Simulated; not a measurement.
# Au5Ba, r2SCAN: a self-consistent calculation at fixed positions

Program: an electronic-structure code (development build), plane waves with its own PAW datasets. The cell is strained, with displaced atoms. It was generated, and needn't be a real material.

## Input

Lengths are in Å, energies in eV and positions fractional. Keys for the starting density, mixing and convergence are left out.

```yaml
crystal:
  lattice:
    - [2.71712, 4.772477, 0.042554]
    - [-2.834275, 4.840117, -0.083192]
    - [0.100375, -0.018729, 4.434851]
  atoms:
    - { symbol: Au, position: [0.326459, 0.303784, 0.996723] }
    - { symbol: Au, position: [0.693929, 0.655216, 0.038693] }
    - { symbol: Ba, position: [0.046586, 0.015615, 0.020956] }
    - { symbol: Au, position: [0.514586, 0.465957, 0.521626] }
    - { symbol: Au, position: [0.487424, 0.995362, 0.551795] }
    - { symbol: Au, position: [0.999809, 0.458322, 0.514594] }
kpoints:
  mp_grid: { grid: [4, 4, 4], shift: [0.0, 0.5, 0.0] }
magnetization:
  spin_polarized: false
scf:
  occupations: { method: fermi_dirac }
  lower_state_search: "off"
hamiltonian:
  pseudopotentials: { kind: paw }
  xc: r2scan
basis:
  ecutwfc: 500
```

## Result

- Free energy: -71783.0577 eV per cell, -11963.8429 eV per atom (its zero depends on the PAW datasets)
- Energy extrapolated to zero smearing: -71783.0340 eV per cell
- Valence electrons: 105
- k-points at the start of the run: 32
- Spin: not polarised

Electrons near each atom are the smooth valence density's integral over a sphere (radii in Å: Au 1.40, Ba 1.40). The spheres may overlap, only waves up to 11 Å⁻¹ are summed, and the values aren't ionic charges.

| Atom | Electrons |
|---|---|
| Au 1 | 18.21 |
| Au 2 | 18.07 |
| Ba 3 | 7.51 |
| Au 4 | 18.01 |
| Au 5 | 18.17 |
| Au 6 | 18.15 |

Long-wave Fourier components of the smooth valence density, as its integral over the cell times exp(-iG·r), in electrons:

| h k l | d, Å | Re | Im |
|---|---|---|---|
| 0 1 0 | 4.854 | -22.4 | -9.35 |
| 1 1 0 | 4.805 | -29.0 | -7.55 |
| 1 0 0 | 4.754 | -22.0 | -0.77 |
| 0 0 1 | 4.431 | -8.67 | 4.14 |
| 0 1 -1 | 3.346 | 2.12 | 1.09 |
| 1 0 1 | 3.300 | 8.68 | -5.22 |
| 1 1 -1 | 3.270 | 1.76 | 3.12 |
| 1 1 1 | 3.245 | -2.87 | -1.48 |
| 0 1 1 | 3.204 | 8.31 | 5.71 |
| 1 0 -1 | 3.187 | 2.30 | 3.06 |
| 1 2 0 | 2.803 | 11.8 | 3.14 |
| 1 -1 0 | 2.773 | 13.1 | -5.73 |
| 2 1 0 | 2.745 | 12.3 | -2.86 |
| 0 2 0 | 2.427 | 17.2 | 5.87 |

This state isn't known to be the ground state.
